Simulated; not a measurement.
# Ir3Zr3Hf3, r2SCAN: a self-consistent calculation at fixed positions

Program: an electronic-structure code (development build), plane waves with its own PAW datasets. The cell is a known structure type with other elements put in, at an estimated volume. It was generated, and needn't be a real material.

## Input

Lengths are in Å, energies in eV and positions fractional. Keys for the starting density, mixing and convergence are left out.

```yaml
crystal:
  lattice:
    - [7.039417, 0.0, 0.0]
    - [-3.519709, 6.096318, 0.0]
    - [0.0, 0.0, 3.52067]
  atoms:
    - { symbol: Ir, position: [0.0, 0.0, 0.5] }
    - { symbol: Zr, position: [0.602, 0.0, 0.5] }
    - { symbol: Zr, position: [0.398, 0.398, 0.5] }
    - { symbol: Zr, position: [0.0, 0.602, 0.5] }
    - { symbol: Hf, position: [0.265, 0.0, 0.0] }
    - { symbol: Hf, position: [0.735, 0.735, 0.0] }
    - { symbol: Hf, position: [0.0, 0.265, 0.0] }
    - { symbol: Ir, position: [0.3333, 0.6667, 0.0] }
    - { symbol: Ir, position: [0.6667, 0.3333, 0.0] }
kpoints:
  mp_grid: { grid: [3, 3, 5], shift: [0.0, 0.0, 0.5] }
magnetization:
  spin_polarized: false
scf:
  occupations: { method: gaussian, width: 0.056 }
  lower_state_search: "off"
hamiltonian:
  pseudopotentials: { kind: paw }
  xc: r2scan
basis:
  ecutwfc: 500
```

## Result

- Free energy: -95633.2391 eV per cell, -10625.9155 eV per atom (its zero depends on the PAW datasets)
- Energy extrapolated to zero smearing: -95633.2303 eV per cell
- Valence electrons: 165
- k-points at the start of the run: 12
- Spin: not polarised

Electrons near each atom are the smooth valence density's integral over a sphere (radii in Å: Ir 1.40, Zr 1.40, Hf 1.40). The spheres may overlap, only waves up to 11 Å⁻¹ are summed, and the values aren't ionic charges.

| Atom | Electrons |
|---|---|
| Ir 1 | 16.75 |
| Zr 2 | 10.35 |
| Zr 3 | 10.34 |
| Zr 4 | 10.35 |
| Hf 5 | 24.57 |
| Hf 6 | 24.57 |
| Hf 7 | 24.57 |
| Ir 8 | 16.46 |
| Ir 9 | 16.46 |

Long-wave Fourier components of the smooth valence density, as its integral over the cell times exp(-iG·r), in electrons:

| h k l | d, Å | Re | Im |
|---|---|---|---|
| 1 0 0 | 6.096 | 12.9 | 0.00 |
| 0 1 0 | 6.096 | 12.9 | 0.00 |
| 1 -1 0 | 6.096 | 12.9 | 0.00 |
| 0 0 1 | 3.521 | 48.1 | 0.00 |
| 1 1 0 | 3.520 | 2.71 | -26.6 |
| 2 -1 0 | 3.520 | 2.71 | 26.6 |
| 1 -2 0 | 3.520 | 2.71 | -26.6 |
| 1 0 1 | 3.049 | -2.41 | 0.00 |
| 1 0 -1 | 3.049 | -2.41 | 0.00 |
| 0 1 1 | 3.049 | -2.41 | 0.00 |
| 0 1 -1 | 3.049 | -2.41 | 0.00 |
| 1 -1 1 | 3.049 | -2.42 | 0.00 |
| 1 -1 -1 | 3.049 | -2.42 | 0.00 |
| 2 0 0 | 3.048 | -7.51 | 0.00 |

This state isn't known to be the ground state.
